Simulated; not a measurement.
# Zn8Sb7, PBE: a self-consistent calculation at fixed positions

Program: an electronic-structure code (development build), plane waves with its own PAW datasets. The cell is a crystal's, with a point defect. It was generated, and needn't be a real material.

## Input

Lengths are in Å, energies in eV and positions fractional. Keys for the starting density, mixing and convergence are left out.

```yaml
crystal:
  lattice:
    - [6.481212, -0.072949, -0.024476]
    - [-0.090817, 7.86757, 0.021906]
    - [-0.031944, 0.022964, 8.226863]
  atoms:
    - { symbol: Zn, position: [0.474067, 0.099211, 0.872905] }
    - { symbol: Zn, position: [0.052051, 0.879375, 0.353806] }
    - { symbol: Zn, position: [0.957921, 0.389005, 0.144072] }
    - { symbol: Zn, position: [0.562328, 0.609732, 0.642531] }
    - { symbol: Zn, position: [0.539705, 0.888996, 0.141602] }
    - { symbol: Zn, position: [0.964503, 0.126655, 0.633348] }
    - { symbol: Zn, position: [0.022463, 0.604584, 0.859343] }
    - { symbol: Zn, position: [0.449544, 0.365596, 0.390244] }
    - { symbol: Sb, position: [0.372102, 0.907661, 0.607916] }
    - { symbol: Sb, position: [0.636695, 0.409025, 0.894693] }
    - { symbol: Sb, position: [0.840956, 0.598074, 0.400996] }
    - { symbol: Sb, position: [0.853868, 0.911668, 0.886139] }
    - { symbol: Sb, position: [0.655356, 0.107195, 0.384312] }
    - { symbol: Sb, position: [0.366041, 0.571099, 0.098083] }
    - { symbol: Sb, position: [0.155795, 0.401399, 0.602765] }
kpoints:
  mp_grid: { grid: [3, 3, 3], shift: [0.5, 0.5, 0.5] }
magnetization:
  spin_polarized: false
scf:
  occupations: { method: cold, width: 0.0285 }
  lower_state_search: "off"
hamiltonian:
  pseudopotentials: { kind: paw }
  xc: pbe
basis:
  ecutwfc: 420
```

## Result

- Free energy: -71941.0142 eV per cell, -4796.0676 eV per atom (its zero depends on the PAW datasets)
- Energy extrapolated to zero smearing: -71941.0140 eV per cell
- Valence electrons: 201
- k-points at the start of the run: 14
- Spin: not polarised

Electrons near each atom are the smooth valence density's integral over a sphere (radii in Å: Zn 1.40, Sb 1.40). The spheres may overlap, only waves up to 11 Å⁻¹ are summed, and the values aren't ionic charges.

| Atom | Electrons |
|---|---|
| Zn 1 | 11.07 |
| Zn 2 | 10.97 |
| Zn 3 | 10.93 |
| Zn 4 | 11.16 |
| Zn 5 | 11.02 |
| Zn 6 | 11.16 |
| Zn 7 | 11.04 |
| Zn 8 | 11.24 |
| Sb 9 | 13.03 |
| Sb 10 | 13.15 |
| Sb 11 | 13.08 |
| Sb 12 | 13.00 |
| Sb 13 | 13.13 |
| Sb 14 | 13.05 |
| Sb 15 | 13.13 |

Long-wave Fourier components of the smooth valence density, as its integral over the cell times exp(-iG·r), in electrons:

| h k l | d, Å | Re | Im |
|---|---|---|---|
| 0 0 1 | 8.227 | -11.8 | 9.52 |
| 0 1 0 | 7.866 | -12.2 | 3.41 |
| 1 0 0 | 6.480 | -10.8 | 14.0 |
| 0 1 1 | 5.701 | -4.34 | 11.2 |
| 0 1 -1 | 5.670 | -9.33 | 2.74 |
| 1 0 -1 | 5.109 | -10.2 | 4.67 |
| 1 0 1 | 5.072 | -2.36 | 11.1 |
| 1 -1 0 | 5.058 | -8.75 | 2.70 |
| 1 1 0 | 4.946 | -4.49 | 11.3 |
| 1 -1 -1 | 4.327 | -11.0 | -4.30 |
| 1 -1 1 | 4.291 | -9.95 | 12.2 |
| 1 1 -1 | 4.244 | -8.95 | 10.3 |
| 1 1 1 | 4.235 | 7.36 | 8.33 |
| 0 0 2 | 4.113 | 7.82 | 11.3 |

This state isn't known to be the ground state.
